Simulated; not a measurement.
# NBiCa3, PBE: a self-consistent calculation at fixed positions

Program: an electronic-structure code (development build), plane waves with its own PAW datasets. The cell is a slab in vacuum. It was generated, and needn't be a real material.

## Input

Lengths are in Å, energies in eV and positions fractional. Keys for the starting density, mixing and convergence are left out.

```yaml
crystal:
  lattice:
    - [4.881379, 0.0, 0.0]
    - [0.078254, -4.961454, 0.0]
    - [0.0, 0.0, 13.380508]
  atoms:
    - { symbol: "N", position: [0.517209, 0.47329, 0.089671] }
    - { symbol: Bi, position: [0.981162, 0.990822, 0.278576] }
    - { symbol: Ca, position: [0.512859, 0.982467, 0.09277] }
    - { symbol: Ca, position: [0.033166, 0.48751, 0.096129] }
    - { symbol: Ca, position: [0.487559, 0.483473, 0.272397] }
kpoints:
  mp_grid: { grid: [4, 4, 1], shift: [0.5, 0.0, 0.0] }
magnetization:
  spin_polarized: false
scf:
  occupations: { method: fermi_dirac }
  lower_state_search: "off"
hamiltonian:
  pseudopotentials: { kind: paw }
  xc: pbe
basis:
  ecutwfc: 420
```

## Result

- Free energy: -18233.9517 eV per cell, -3646.7903 eV per atom (its zero depends on the PAW datasets)
- Energy extrapolated to zero smearing: -18233.9476 eV per cell
- Valence electrons: 50
- k-points at the start of the run: 8
- Spin: not polarised

Electrons near each atom are the smooth valence density's integral over a sphere (radii in Å: N 1.02, Bi 1.40, Ca 1.40). The spheres may overlap, only waves up to 11 Å⁻¹ are summed, and the values aren't ionic charges.

| Atom | Electrons |
|---|---|
| N 1 | 4.66 |
| Bi 2 | 12.91 |
| Ca 3 | 8.48 |
| Ca 4 | 8.51 |
| Ca 5 | 8.42 |

Long-wave Fourier components of the smooth valence density, as its integral over the cell times exp(-iG·r), in electrons:

| h k l | d, Å | Re | Im |
|---|---|---|---|
| 0 0 1 | 13.380 | 16.1 | -37.2 |
| 0 0 2 | 6.690 | -12.1 | -13.5 |
| 0 1 0 | 4.962 | -0.54 | -0.67 |
| 1 0 0 | 4.881 | -0.80 | 0.33 |
| 0 1 1 | 4.652 | -5.36 | -1.87 |
| 0 1 -1 | 4.652 | -4.57 | 0.89 |
| 1 0 1 | 4.585 | -4.75 | -1.91 |
| 1 0 -1 | 4.585 | -5.66 | 0.95 |
| 0 0 3 | 4.460 | 4.78 | -2.60 |
| 0 1 2 | 3.985 | -5.23 | 5.61 |
| 0 1 -2 | 3.985 | -4.28 | -5.81 |
| 1 0 2 | 3.943 | -5.87 | 4.87 |
| 1 0 -2 | 3.943 | -4.54 | -6.25 |
| 1 1 0 | 3.507 | 6.74 | 3.61 |

This state isn't known to be the ground state.
